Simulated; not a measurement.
# F6Rb2Ca2, r2SCAN: a self-consistent calculation at fixed positions

Program: an electronic-structure code (development build), plane waves with its own PAW datasets. The cell is strained, with displaced atoms. It was generated, and needn't be a real material.

## Input

Lengths are in Å, energies in eV and positions fractional. Keys for the starting density, mixing and convergence are left out.

```yaml
crystal:
  lattice:
    - [4.371718, 0.011204, -4.404507]
    - [0.013035, 4.389124, 0.001831]
    - [4.374944, 0.014867, 4.407733]
  atoms:
    - { symbol: F, position: [0.25748, 0.489712, 0.815445] }
    - { symbol: F, position: [0.738185, 0.468947, 0.225949] }
    - { symbol: F, position: [0.008245, 0.909629, 0.476893] }
    - { symbol: F, position: [0.532082, 0.98117, 0.968056] }
    - { symbol: F, position: [0.22831, 0.463873, 0.240016] }
    - { symbol: F, position: [0.760602, 0.534487, 0.797581] }
    - { symbol: Rb, position: [0.956592, 0.002561, 0.992491] }
    - { symbol: Rb, position: [0.469712, 0.964449, 0.473919] }
    - { symbol: Ca, position: [0.998793, 0.466499, 0.464379] }
    - { symbol: Ca, position: [0.501942, 0.478143, 0.983661] }
kpoints:
  mp_grid: { grid: [3, 4, 3], shift: [0.5, 0.0, 0.0] }
magnetization:
  spin_polarized: false
scf:
  occupations: { method: fermi_dirac }
  lower_state_search: "off"
hamiltonian:
  pseudopotentials: { kind: paw }
  xc: r2scan
basis:
  ecutwfc: 500
```

## Result

- Free energy: -15075.0646 eV per cell, -1507.5065 eV per atom (its zero depends on the PAW datasets)
- Energy extrapolated to zero smearing: -15075.0646 eV per cell
- Valence electrons: 80
- k-points at the start of the run: 19
- Spin: not polarised

Electrons near each atom are the smooth valence density's integral over a sphere (radii in Å: F 0.96, Rb 1.40, Ca 1.40). The spheres may overlap, only waves up to 11 Å⁻¹ are summed, and the values aren't ionic charges.

| Atom | Electrons |
|---|---|
| F 1 | 6.80 |
| F 2 | 6.77 |
| F 3 | 6.78 |
| F 4 | 6.76 |
| F 5 | 6.77 |
| F 6 | 6.77 |
| Rb 7 | 7.49 |
| Rb 8 | 7.45 |
| Ca 9 | 8.93 |
| Ca 10 | 9.40 |

Long-wave Fourier components of the smooth valence density, as the integral over the cell of the density times exp(-iG·r), in electrons:

| h k l | d, Å | Re | Im |
|---|---|---|---|
| 0 0 1 | 6.210 | 6.57 | -2.18 |
| 1 0 0 | 6.206 | 0.53 | 1.82 |
| 1 0 -1 | 4.406 | -14.4 | 7.84 |
| 0 1 0 | 4.389 | -15.9 | 1.25 |
| 1 0 1 | 4.373 | -16.1 | 0.68 |
| 0 1 1 | 3.592 | -7.74 | -2.17 |
| 1 1 0 | 3.590 | -2.71 | 2.21 |
| 1 -1 0 | 3.577 | 0.48 | 0.35 |
| 0 1 -1 | 3.576 | -1.46 | -4.53 |
| 1 -1 -1 | 3.111 | 10.7 | 1.65 |
| 1 1 -1 | 3.108 | 9.16 | 2.91 |
| 1 1 1 | 3.107 | 8.18 | 2.41 |
| 0 0 2 | 3.105 | 10.5 | 14.4 |
| 2 0 0 | 3.103 | 7.96 | -0.10 |

This state isn't known to be the ground state.
